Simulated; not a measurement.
# O2Cl2Ti2, BLYP: a self-consistent calculation at fixed positions

Program: an electronic-structure code (development build), plane waves with its own PAW datasets. The cell matches entry 1534961 of the Crystallography Open Database, at 1.048 times its volume per atom.

## Input

Lengths are in Å, energies in eV and positions fractional. Keys for the starting density, mixing and convergence are left out.

```yaml
crystal:
  lattice:
    - [3.845771, 0.0, 0.0]
    - [0.0, 3.414062, 0.0]
    - [0.0, 0.0, 8.17201]
  atoms:
    - { symbol: O, position: [0.75, 0.75, 0.9446] }
    - { symbol: O, position: [0.25, 0.25, 0.0554] }
    - { symbol: Cl, position: [0.25, 0.25, 0.66804] }
    - { symbol: Cl, position: [0.75, 0.75, 0.33196] }
    - { symbol: Ti, position: [0.25, 0.75, 0.88068] }
    - { symbol: Ti, position: [0.75, 0.25, 0.11932] }
kpoints:
  mp_grid: { grid: [5, 5, 3], shift: [0.5, 0.0, 0.0] }
magnetization:
  spin_polarized: false
scf:
  occupations: { method: fermi_dirac }
  lower_state_search: "off"
hamiltonian:
  pseudopotentials: { kind: paw }
  xc: blyp
basis:
  ecutwfc: 420
```

## Result

- Free energy: -8329.0410 eV per cell, -1388.1735 eV per atom (its zero depends on the PAW datasets)
- Energy extrapolated to zero smearing: -8328.9376 eV per cell
- Valence electrons: 50
- k-points at the start of the run: 18
- Spin: not polarised

Electrons near each atom are the smooth valence density's integral over a sphere (radii in Å: O 0.95, Cl 1.28, Ti 1.40). The spheres may overlap, only waves up to 11 Å⁻¹ are summed, and the values aren't ionic charges.

| Atom | Electrons |
|---|---|
| O 1 | 5.74 |
| O 2 | 5.74 |
| Cl 3 | 6.25 |
| Cl 4 | 6.25 |
| Ti 5 | 11.15 |
| Ti 6 | 11.15 |

Long-wave Fourier components of the smooth valence density, as its integral over the cell times exp(-iG·r), in electrons:

| h k l | d, Å | Re | Im |
|---|---|---|---|
| 0 0 1 | 8.172 | 20.6 | 0.00 |
| 0 0 2 | 4.086 | 4.20 | 0.00 |
| 1 0 1 | 3.480 | 14.9 | 0.00 |
| 1 0 -1 | 3.480 | -14.9 | 0.00 |
| 0 1 1 | 3.150 | -6.76 | 0.00 |
| 0 1 -1 | 3.150 | 6.76 | 0.00 |
| 1 0 2 | 2.800 | 2.82 | 0.00 |
| 1 0 -2 | 2.800 | -2.82 | 0.00 |
| 0 0 3 | 2.724 | 1.92 | 0.00 |
| 0 1 2 | 2.620 | -23.0 | 0.00 |
| 0 1 -2 | 2.620 | 23.0 | 0.00 |
| 1 1 0 | 2.553 | -0.68 | 0.00 |
| 1 -1 0 | 2.553 | 0.68 | 0.00 |
| 1 1 1 | 2.437 | 4.00 | 0.00 |

This state isn't known to be the ground state.
